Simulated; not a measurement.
# Ag4Pt2Mg2O3SbCr, PBEsol: a self-consistent calculation at fixed positions

Program: an electronic-structure code (development build), plane waves with its own PAW datasets. The cell is a stack of two films. It was generated, and needn't be a real material.

## Input

Lengths are in Å, energies in eV and positions fractional. Keys for the starting density, mixing and convergence are left out.

```yaml
crystal:
  lattice:
    - [4.121213, -0.084604, -0.071153]
    - [-1.193081, 3.872673, 0.030485]
    - [-0.210262, 0.035816, 12.244595]
  atoms:
    - { symbol: Ag, position: [0.084455, 0.699187, 0.287534] }
    - { symbol: Ag, position: [0.772752, 0.090316, 0.607903] }
    - { symbol: Ag, position: [0.770581, 0.065643, 0.125867] }
    - { symbol: Ag, position: [0.437052, 0.374732, 0.445829] }
    - { symbol: Pt, position: [0.452965, 0.411645, 0.201559] }
    - { symbol: Pt, position: [0.102099, 0.725283, 0.527921] }
    - { symbol: Mg, position: [0.057922, 0.745556, 0.037714] }
    - { symbol: Mg, position: [0.797886, 0.087852, 0.363746] }
    - { symbol: O, position: [0.658114, 0.251142, 0.759042] }
    - { symbol: O, position: [0.63476, 0.694363, 0.888672] }
    - { symbol: O, position: [0.181788, 0.740293, 0.751759] }
    - { symbol: Sb, position: [0.149601, 0.280148, 0.897796] }
    - { symbol: Cr, position: [0.723932, 0.765428, 0.750331] }
kpoints:
  mp_grid: { grid: [5, 5, 2], shift: [0.5, 0.0, 0.0] }
magnetization:
  spin_polarized: false
scf:
  occupations: { method: fermi_dirac }
  lower_state_search: "off"
hamiltonian:
  pseudopotentials: { kind: paw }
  xc: pbesol
basis:
  ecutwfc: 420
```

## Result

- Free energy: -70113.2902 eV per cell, -5393.3300 eV per atom (its zero depends on the PAW datasets)
- Energy extrapolated to zero smearing: -70113.1600 eV per cell
- Valence electrons: 179
- k-points at the start of the run: 26
- Spin: not polarised

Electrons near each atom are the smooth valence density's integral over a sphere (radii in Å: Ag 1.40, Pt 1.40, Mg 1.40, O 0.95, Sb 1.40, Cr 1.40). The spheres may overlap, only waves up to 11 Å⁻¹ are summed, and the values aren't ionic charges.

| Atom | Electrons |
|---|---|
| Ag 1 | 18.36 |
| Ag 2 | 18.50 |
| Ag 3 | 18.38 |
| Ag 4 | 18.31 |
| Pt 5 | 17.13 |
| Pt 6 | 17.01 |
| Mg 7 | 9.25 |
| Mg 8 | 9.30 |
| O 9 | 5.58 |
| O 10 | 5.66 |
| O 11 | 5.51 |
| Sb 12 | 13.00 |
| Cr 13 | 14.59 |

Long-wave Fourier components of the smooth valence density, as its integral over the cell times exp(-iG·r), in electrons:

| h k l | d, Å | Re | Im |
|---|---|---|---|
| 0 0 1 | 12.239 | -15.5 | -11.1 |
| 0 0 2 | 6.120 | -8.94 | -6.31 |
| 0 0 3 | 4.080 | -19.4 | 0.60 |
| 1 0 0 | 3.912 | 11.3 | 14.4 |
| 0 1 0 | 3.847 | 1.13 | 4.55 |
| 1 0 -1 | 3.761 | 15.7 | -0.44 |
| 1 0 1 | 3.693 | -9.03 | 2.79 |
| 0 1 1 | 3.675 | -4.86 | 8.89 |
| 0 1 -1 | 3.665 | 8.41 | -10.2 |
| 1 0 -2 | 3.344 | -16.0 | -11.6 |
| 1 -1 0 | 3.311 | 3.53 | 6.98 |
| 0 1 2 | 3.264 | 3.06 | -30.4 |
| 1 0 2 | 3.250 | 30.9 | -15.0 |
| 0 1 -2 | 3.250 | 2.31 | 12.9 |

This state isn't known to be the ground state.
